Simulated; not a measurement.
# Mg2, PBE: a self-consistent calculation at fixed positions

Program: an electronic-structure code (development build), plane waves with its own PAW datasets. The system is an isolated atom, molecule or cluster in a periodic box.

## Input

Lengths are in Å, energies in eV and positions fractional. Keys for the starting density, mixing and convergence are left out.

```yaml
crystal:
  lattice:
    - [11.803428, 0.0, 0.0]
    - [0.0, 9.462903, 0.0]
    - [0.0, 0.0, 9.047892]
  atoms:
    - { symbol: Mg, position: [0.61743, 0.760238, 0.164982] }
    - { symbol: Mg, position: [0.436093, 0.866396, 0.326833] }
kpoints:
  mp_grid: { grid: [1, 1, 1], shift: [0.0, 0.0, 0.0] }
magnetization:
  spin_polarized: false
scf:
  occupations: { method: fermi_dirac }
  lower_state_search: "off"
hamiltonian:
  pseudopotentials: { kind: paw }
  xc: pbe
basis:
  ecutwfc: 420
```

## Result

- Free energy: -3844.4468 eV per cell, -1922.2234 eV per atom (its zero depends on the PAW datasets)
- Energy extrapolated to zero smearing: -3844.4461 eV per cell
- Valence electrons: 20
- k-points at the start of the run: 1
- Spin: not polarised

Electrons near each atom are the smooth valence density's integral over a sphere (radii in Å: Mg 1.40). The spheres may overlap, only waves up to 11 Å⁻¹ are summed, and the values aren't ionic charges.

| Atom | Electrons |
|---|---|
| Mg 1 | 8.78 |
| Mg 2 | 8.78 |

Long-wave Fourier components of the smooth valence density, as its integral over the cell times exp(-iG·r), in electrons:

| h k l | d, Å | Re | Im |
|---|---|---|---|
| 1 0 0 | 11.803 | -15.9 | 2.71 |
| 0 1 0 | 9.463 | 6.93 | 16.5 |
| 0 0 1 | 9.048 | 0.42 | -16.4 |
| 1 1 0 | 7.383 | -9.59 | -15.1 |
| 1 -1 0 | 7.383 | -2.57 | 11.0 |
| 1 0 1 | 7.181 | 2.60 | 18.1 |
| 1 0 -1 | 7.181 | -1.64 | -8.36 |
| 0 1 1 | 6.540 | 11.1 | -4.34 |
| 0 1 -1 | 6.540 | -16.2 | 7.30 |
| 2 0 0 | 5.902 | 6.87 | -2.40 |
| 1 1 1 | 5.720 | -14.5 | 8.70 |
| 1 1 -1 | 5.720 | 10.7 | -7.18 |
| 1 -1 1 | 5.720 | 15.7 | 4.10 |
| 1 -1 -1 | 5.720 | -2.62 | -0.54 |

This state isn't known to be the ground state.
